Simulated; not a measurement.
# LiCaZr, r2SCAN: a self-consistent calculation at fixed positions

Program: an electronic-structure code (development build), plane waves with its own PAW datasets. The cell is a known structure type with other elements put in, then strained and with its atoms displaced. It was generated, and needn't be a real material.

## Input

Lengths are in Å, energies in eV and positions fractional. Keys for the starting density, mixing and convergence are left out.

```yaml
crystal:
  lattice:
    - [0.040662, 5.364951, -0.032349]
    - [4.865527, 0.040662, 0.184675]
    - [2.258712, 2.736855, -5.025831]
  atoms:
    - { symbol: Li, position: [0.999519, 0.997996, 0.986568] }
    - { symbol: Ca, position: [0.246301, 0.734021, 0.514022] }
    - { symbol: Zr, position: [0.507363, 0.495945, 0.001599] }
kpoints:
  mp_grid: { grid: [4, 4, 4], shift: [0.0, 0.0, 0.5] }
magnetization:
  spin_polarized: false
scf:
  occupations: { method: gaussian, width: 0.0268 }
  lower_state_search: "off"
hamiltonian:
  pseudopotentials: { kind: paw }
  xc: r2scan
basis:
  ecutwfc: 500
```

## Result

- Free energy: -6217.5822 eV per cell, -2072.5274 eV per atom (its zero depends on the PAW datasets)
- Energy extrapolated to zero smearing: -6217.5802 eV per cell
- Valence electrons: 25
- k-points at the start of the run: 32
- Spin: not polarised

Electrons near each atom are the smooth valence density's integral over a sphere (radii in Å: Li 1.40, Ca 1.40, Zr 1.40). The spheres may overlap, only waves up to 11 Å⁻¹ are summed, and the values aren't ionic charges.

| Atom | Electrons |
|---|---|
| Li 1 | 2.38 |
| Ca 2 | 8.29 |
| Zr 3 | 9.68 |

Long-wave Fourier components of the smooth valence density, as its integral over the cell times exp(-iG·r), in electrons:

| h k l | d, Å | Re | Im |
|---|---|---|---|
| 0 0 1 | 5.091 | 3.69 | 0.75 |
| 1 0 1 | 4.773 | -5.83 | 8.09 |
| 1 0 0 | 4.719 | -6.07 | -6.93 |
| 0 1 0 | 4.518 | -6.79 | 6.96 |
| 0 1 1 | 4.258 | -5.66 | -6.79 |
| 1 1 1 | 3.630 | 2.50 | -0.26 |
| 1 -1 0 | 3.570 | 2.43 | -0.01 |
| 1 1 0 | 3.024 | 13.1 | 0.60 |
| 1 -1 1 | 3.017 | 13.0 | -1.25 |
| 1 1 2 | 2.891 | 12.5 | -0.17 |
| 0 1 -1 | 2.886 | -2.77 | -5.46 |
| 1 0 2 | 2.886 | -4.59 | -4.51 |
| 1 0 -1 | 2.850 | -4.29 | 5.21 |
| 1 -1 -1 | 2.837 | 12.3 | -0.43 |

This state isn't known to be the ground state.
